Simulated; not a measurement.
# Ba2Ni2F8, PBE: a self-consistent calculation at fixed positions

Program: an electronic-structure code (development build), plane waves with its own PAW datasets. The cell matches entry 4103705 of the Crystallography Open Database, at 1.011 times its volume per atom.

## Input

Lengths are in Å, energies in eV and positions fractional. Keys for the starting density, mixing and convergence are left out.

```yaml
crystal:
  lattice:
    - [4.173872, 0.0, 0.0]
    - [2.086936, -7.271735, 0.0]
    - [0.0, 0.0, -5.828427]
  atoms:
    - { symbol: Ba, position: [0.14581, 0.70838, 0.24417] }
    - { symbol: Ba, position: [0.85419, 0.29162, 0.74417] }
    - { symbol: Ni, position: [0.41216, 0.17568, 0.2805] }
    - { symbol: Ni, position: [0.58784, 0.82432, 0.7805] }
    - { symbol: F, position: [0.302, 0.396, 0.4826] }
    - { symbol: F, position: [0.698, 0.604, 0.9826] }
    - { symbol: F, position: [0.3329, 0.3342, 0.0107] }
    - { symbol: F, position: [0.6671, 0.6658, 0.5107] }
    - { symbol: F, position: [0.5243, 0.9514, 0.0939] }
    - { symbol: F, position: [0.4757, 0.0486, 0.5939] }
    - { symbol: F, position: [0.9202, 0.1596, 0.2853] }
    - { symbol: F, position: [0.0798, 0.8404, 0.7853] }
kpoints:
  mp_grid: { grid: [5, 3, 3], shift: [0.5, 0.0, 0.0] }
magnetization:
  spin_polarized: false
scf:
  occupations: { method: fermi_dirac }
  lower_state_search: "off"
hamiltonian:
  pseudopotentials: { kind: paw }
  xc: pbe
basis:
  ecutwfc: 420
```

## Result

- Free energy: -30055.4989 eV per cell, -2504.6249 eV per atom (its zero depends on the PAW datasets)
- Energy extrapolated to zero smearing: -30055.3905 eV per cell
- Valence electrons: 112
- k-points at the start of the run: 16
- Spin: not polarised

Electrons near each atom are the smooth valence density's integral over a sphere (radii in Å: Ba 1.40, Ni 1.38, F 0.96). The spheres may overlap, only waves up to 11 Å⁻¹ are summed, and the values aren't ionic charges.

| Atom | Electrons |
|---|---|
| Ba 1 | 7.33 |
| Ba 2 | 7.33 |
| Ni 3 | 17.71 |
| Ni 4 | 17.71 |
| F 5 | 6.71 |
| F 6 | 6.71 |
| F 7 | 6.72 |
| F 8 | 6.72 |
| F 9 | 6.70 |
| F 10 | 6.70 |
| F 11 | 6.68 |
| F 12 | 6.68 |

Long-wave Fourier components of the smooth valence density, as its integral over the cell times exp(-iG·r), in electrons:

| h k l | d, Å | Re | Im |
|---|---|---|---|
| 0 1 0 | 7.272 | 13.6 | 0.00 |
| 0 1 1 | 4.548 | -25.7 | 7.97 |
| 0 1 -1 | 4.548 | 25.7 | 7.97 |
| 1 0 0 | 4.012 | -30.6 | 0.00 |
| 1 1 0 | 4.012 | -30.6 | 0.00 |
| 0 2 0 | 3.636 | -23.4 | 0.00 |
| 1 0 1 | 3.305 | -16.3 | 3.67 |
| 1 0 -1 | 3.305 | 16.3 | 3.67 |
| 1 1 1 | 3.305 | 16.3 | -3.67 |
| 1 1 -1 | 3.305 | -16.3 | -3.67 |
| 1 2 0 | 3.163 | 6.73 | 0.00 |
| 1 -1 0 | 3.163 | 6.73 | 0.00 |
| 0 2 1 | 3.085 | -29.6 | 10.6 |
| 0 2 -1 | 3.085 | 29.6 | 10.6 |

This state isn't known to be the ground state.
